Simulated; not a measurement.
# Ge3Sm3Ag3, PBE +U: a self-consistent calculation at fixed positions

Program: an electronic-structure code (development build), plane waves with its own PAW datasets. The cell is a known structure type with other elements put in, at an estimated volume. It was generated, and needn't be a real material.

## Input

Lengths are in Å, energies in eV and positions fractional. Keys for the starting density, mixing and convergence are left out.

```yaml
crystal:
  lattice:
    - [7.21794124, 0.0, 0.0]
    - [-3.60897062, 6.25092257, 0.0]
    - [0.0, 0.0, 4.23584744]
  atoms:
    - { symbol: Ge, position: [0.0, 0.0, 0.0] }
    - { symbol: Sm, position: [0.58159, 0.0, 0.0], spin: 5.0 }
    - { symbol: Sm, position: [0.41841, 0.41841, 0.0], spin: -5.0 }
    - { symbol: Sm, position: [0.0, 0.58159, 0.0], spin: 5.0 }
    - { symbol: Ge, position: [0.3333, 0.6667, 0.5] }
    - { symbol: Ge, position: [0.6667, 0.3333, 0.5] }
    - { symbol: Ag, position: [0.25011, 0.0, 0.5] }
    - { symbol: Ag, position: [0.74989, 0.74989, 0.5] }
    - { symbol: Ag, position: [0.0, 0.25011, 0.5] }
kpoints:
  mp_grid: { grid: [3, 3, 4], shift: [0.0, 0.0, 0.5] }
magnetization:
  spin_polarized: true
scf:
  occupations: { method: fermi_dirac, width: 0.0442 }
hamiltonian:
  pseudopotentials: { kind: paw }
  xc: pbe
  hubbard:
    projectors: all-electron-ortho-atomic
    sites: [{ species: Sm, l: f, u_eff: 7.41 }]
basis:
  ecutwfc: 420
```

## Result

- Free energy: -60391.4162 eV per cell, -6710.1574 eV per atom (its zero depends on the PAW datasets)
- Energy extrapolated to zero smearing: -60391.4022 eV per cell
- Valence electrons: 147
- k-points at the start of the run: 18 (the crystal's symmetry wasn't imposed)
- Spin: collinear
- Total spin moment of the cell: about 6.1 μB

Electrons near each atom are the smooth valence density's integral over a sphere (radii in Å: Ge 1.40, Sm 1.40, Ag 1.40). The spheres may overlap, only waves up to 11 Å⁻¹ are summed, and the values aren't ionic charges. The spin moments are the program's own, from other spheres that don't overlap.

| Atom | Electrons | Spin moment, μB |
|---|---|---|
| Ge 1 | 13.00 | -0.01 |
| Sm 2 | 13.93 | 5.84 |
| Sm 3 | 13.93 | -5.84 |
| Sm 4 | 13.93 | 5.84 |
| Ge 5 | 13.11 | 0.01 |
| Ge 6 | 13.11 | 0.01 |
| Ag 7 | 18.08 | 0.00 |
| Ag 8 | 18.08 | 0.00 |
| Ag 9 | 18.08 | 0.00 |

Long-wave Fourier components of the smooth valence density, as its integral over the cell times exp(-iG·r), in electrons:

| h k l | d, Å | Re | Im |
|---|---|---|---|
| 0 1 0 | 6.251 | 6.99 | 0.00 |
| 1 0 0 | 6.251 | 6.99 | 0.00 |
| 1 -1 0 | 6.251 | 6.98 | 0.00 |
| 0 0 1 | 4.236 | -22.8 | 0.00 |
| 1 1 0 | 3.609 | 5.26 | -9.44 |
| 1 -2 0 | 3.609 | 5.26 | -9.44 |
| 2 -1 0 | 3.609 | 5.26 | 9.44 |
| 0 1 1 | 3.507 | -0.38 | 0.00 |
| 0 1 -1 | 3.507 | -0.38 | 0.00 |
| 1 0 1 | 3.507 | -0.38 | 0.00 |
| 1 0 -1 | 3.507 | -0.38 | 0.00 |
| 1 -1 1 | 3.507 | -0.37 | 0.00 |
| 1 -1 -1 | 3.507 | -0.37 | 0.00 |
| 0 2 0 | 3.126 | 5.60 | 0.00 |

This state isn't known to be the ground state. An open f shell has many self-consistent states, and a run often ends in a higher one.
